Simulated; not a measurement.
# I2CH2, PBE: a self-consistent calculation at fixed positions

Program: an electronic-structure code (development build), plane waves with its own PAW datasets. The cell is strained, with displaced atoms. It was generated, and needn't be a real material.

## Input

Lengths are in Å, energies in eV and positions fractional. Keys for the starting density, mixing and convergence are left out.

```yaml
crystal:
  lattice:
    - [-3.688299, 0.006354, 2.37861]
    - [3.719107, -0.018382, 2.426075]
    - [-0.006708, 6.673068, 2.385777]
  atoms:
    - { symbol: I, position: [0.105957, 0.120663, 0.265328] }
    - { symbol: I, position: [0.353555, 0.382158, 0.723049] }
    - { symbol: C, position: [0.977002, 0.994665, 0.986225] }
    - { symbol: H, position: [0.748583, 0.974676, 0.00223] }
    - { symbol: H, position: [0.995535, 0.78971, 0.990889] }
kpoints:
  mp_grid: { grid: [5, 5, 3], shift: [0.5, 0.5, 0.0] }
magnetization:
  spin_polarized: false
scf:
  occupations: { method: gaussian, width: 0.0804 }
  lower_state_search: "off"
hamiltonian:
  pseudopotentials: { kind: paw }
  xc: pbe
basis:
  ecutwfc: 420
```

## Result

- Free energy: -15307.1050 eV per cell, -3061.4210 eV per atom (its zero depends on the PAW datasets)
- Energy extrapolated to zero smearing: -15307.1050 eV per cell
- Valence electrons: 40
- k-points at the start of the run: 38
- Spin: not polarised

Electrons near each atom are the smooth valence density's integral over a sphere (radii in Å: I 1.40, C 1.06, H 0.66). The spheres may overlap, only waves up to 11 Å⁻¹ are summed, and the values aren't ionic charges.

| Atom | Electrons |
|---|---|
| I 1 | 15.06 |
| I 2 | 15.11 |
| C 3 | 4.41 |
| H 4 | 1.07 |
| H 5 | 1.09 |

Long-wave Fourier components of the smooth valence density, as its integral over the cell times exp(-iG·r), in electrons:

| h k l | d, Å | Re | Im |
|---|---|---|---|
| 0 0 1 | 6.679 | 1.31 | 0.18 |
| 0 1 0 | 3.888 | 3.62 | -15.6 |
| 0 1 1 | 3.871 | 4.11 | -14.2 |
| 1 0 0 | 3.839 | 5.73 | -15.9 |
| 1 0 1 | 3.838 | 5.84 | -12.8 |
| 1 -1 0 | 3.703 | 26.3 | 3.50 |
| 0 0 2 | 3.340 | -17.5 | -1.06 |
| 1 -1 1 | 3.248 | -0.77 | -0.12 |
| 1 -1 -1 | 3.230 | 0.99 | -0.11 |
| 0 1 -1 | 3.010 | 3.85 | 17.2 |
| 0 1 2 | 2.986 | 1.83 | 18.3 |
| 1 0 -1 | 2.979 | 1.43 | 16.6 |
| 1 0 2 | 2.978 | -0.69 | 18.6 |
| 1 -1 2 | 2.488 | -13.5 | -2.78 |

This state isn't known to be the ground state.
